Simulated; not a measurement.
# OMnBa3, PBE0: a self-consistent calculation at fixed positions

Program: an electronic-structure code (development build), plane waves with its own PAW datasets. The cell is a known structure type with other elements put in, at an estimated volume. It was generated, and needn't be a real material.

## Input

Lengths are in Å, energies in eV and positions fractional. Keys for the starting density, mixing and convergence are left out.

```yaml
crystal:
  lattice:
    - [5.2718967, 0.0, 0.0]
    - [0.0, 5.2718967, 0.0]
    - [0.0, 0.0, 5.2718967]
  atoms:
    - { symbol: O, position: [0.5, 0.5, 0.5] }
    - { symbol: Mn, position: [0.0, 0.0, 0.0], spin: 4.5 }
    - { symbol: Ba, position: [0.0, 0.5, 0.5] }
    - { symbol: Ba, position: [0.5, 0.0, 0.5] }
    - { symbol: Ba, position: [0.5, 0.5, 0.0] }
kpoints:
  mp_grid: { grid: [4, 4, 4], shift: [0, 0, 0] }
magnetization:
  spin_polarized: true
scf:
  occupations: { method: cold, width: 0.0327 }
hamiltonian:
  pseudopotentials: { kind: paw }
  xc: pbe0
basis:
  ecutwfc: 420
```

## Result

- Free energy: -22326.6139 eV per cell, -4465.3228 eV per atom (its zero depends on the PAW datasets)
- Energy extrapolated to zero smearing: -22326.6136 eV per cell
- Valence electrons: 51
- k-points at the start of the run: 10
- Spin: collinear
- Total spin moment of the cell: about 3.3 μB

Electrons near each atom are the smooth valence density's integral over a sphere (radii in Å: O 0.95, Mn 1.40, Ba 1.40). The spheres may overlap, only waves up to 11 Å⁻¹ are summed, and the values aren't ionic charges. The spin moments are the program's own, from other spheres that don't overlap.

| Atom | Electrons | Spin moment, μB |
|---|---|---|
| O 1 | 5.69 | 0.01 |
| Mn 2 | 13.72 | 4.66 |
| Ba 3 | 7.44 | -0.07 |
| Ba 4 | 7.44 | -0.07 |
| Ba 5 | 7.44 | -0.07 |

Long-wave Fourier components of the smooth valence density, as its integral over the cell times exp(-iG·r), in electrons:

| h k l | d, Å | Re | Im |
|---|---|---|---|
| 0 0 1 | 5.272 | 0.76 | 0.00 |
| 0 1 0 | 5.272 | 0.76 | 0.00 |
| 1 0 0 | 5.272 | 0.76 | 0.00 |
| 0 1 1 | 3.728 | 11.9 | 0.00 |
| 0 1 -1 | 3.728 | 11.9 | 0.00 |
| 1 0 1 | 3.728 | 11.9 | 0.00 |
| 1 0 -1 | 3.728 | 11.9 | 0.00 |
| 1 1 0 | 3.728 | 11.9 | 0.00 |
| 1 -1 0 | 3.728 | 11.9 | 0.00 |
| 1 1 1 | 3.044 | 16.0 | 0.00 |
| 1 1 -1 | 3.044 | 16.0 | 0.00 |
| 1 -1 1 | 3.044 | 16.0 | 0.00 |
| 1 -1 -1 | 3.044 | 16.0 | 0.00 |
| 0 0 2 | 2.636 | 21.5 | 0.00 |

A later search on this cell and these settings reached a state 18 meV per atom lower, so the state above isn't the ground state.
